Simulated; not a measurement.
# SmCo5, a composed functional: a self-consistent calculation at fixed positions

Program: an electronic-structure code (development build), plane waves with its own PAW datasets. The cell is a known structure type with other elements put in, at an estimated volume. It was generated, and needn't be a real material.

## Input

Lengths are in Å, energies in eV and positions fractional. Keys for the starting density, mixing and convergence are left out.

```yaml
crystal:
  lattice:
    - [2.52834271, 4.37921676, 0.0]
    - [-2.52834271, 4.37921676, 0.0]
    - [0.0, 0.0, 4.05985174]
  atoms:
    - { symbol: Sm, position: [0.0, 0.0, 0.0] }
    - { symbol: Co, position: [0.5, 0.5, 0.5] }
    - { symbol: Co, position: [0.5, 0.0, 0.5] }
    - { symbol: Co, position: [0.0, 0.5, 0.5] }
    - { symbol: Co, position: [0.3333, 0.3334, 0.0] }
    - { symbol: Co, position: [0.6666, 0.6667, 0.0] }
kpoints:
  mp_grid: { grid: [4, 4, 5], shift: [0.0, 0.0, 0.5] }
magnetization:
  spin_polarized: false
scf:
  occupations: { method: fermi_dirac }
  lower_state_search: "off"
hamiltonian:
  pseudopotentials: { kind: paw }
  xc:
    exchange: { pbe: { weight: 1.0, kappa: 1.024, mu: 0.1842 } }
    correlation: pbe
basis:
  ecutwfc: 420
```

## Result

- Free energy: -33772.9842 eV per cell, -5628.8307 eV per atom (its zero depends on the PAW datasets)
- Energy extrapolated to zero smearing: -33772.4560 eV per cell
- Valence electrons: 101
- k-points at the start of the run: 21
- Spin: not polarised

Electrons near each atom are the smooth valence density's integral over a sphere (radii in Å: Sm 1.40, Co 1.39). The spheres may overlap, only waves up to 11 Å⁻¹ are summed, and the values aren't ionic charges.

| Atom | Electrons |
|---|---|
| Sm 1 | 13.75 |
| Co 2 | 16.77 |
| Co 3 | 16.77 |
| Co 4 | 16.77 |
| Co 5 | 16.72 |
| Co 6 | 16.72 |

Long-wave Fourier components of the smooth valence density, as its integral over the cell times exp(-iG·r), in electrons:

| h k l | d, Å | Re | Im |
|---|---|---|---|
| 0 1 0 | 4.379 | -17.6 | 0.00 |
| 1 0 0 | 4.379 | -17.6 | 0.00 |
| 1 1 0 | 4.379 | -17.6 | 0.00 |
| 0 0 1 | 4.060 | -3.19 | 0.00 |
| 0 1 1 | 2.977 | 8.55 | 0.00 |
| 0 1 -1 | 2.977 | 8.55 | 0.00 |
| 1 0 1 | 2.977 | 8.55 | 0.00 |
| 1 0 -1 | 2.977 | 8.55 | 0.00 |
| 1 1 1 | 2.977 | 8.56 | 0.00 |
| 1 1 -1 | 2.977 | 8.56 | 0.00 |
| 1 -1 0 | 2.528 | 18.4 | 0.01 |
| 1 2 0 | 2.528 | 18.4 | -0.01 |
| 2 1 0 | 2.528 | 18.4 | 0.01 |
| 0 2 0 | 2.190 | 26.3 | 0.01 |

This state isn't known to be the ground state.
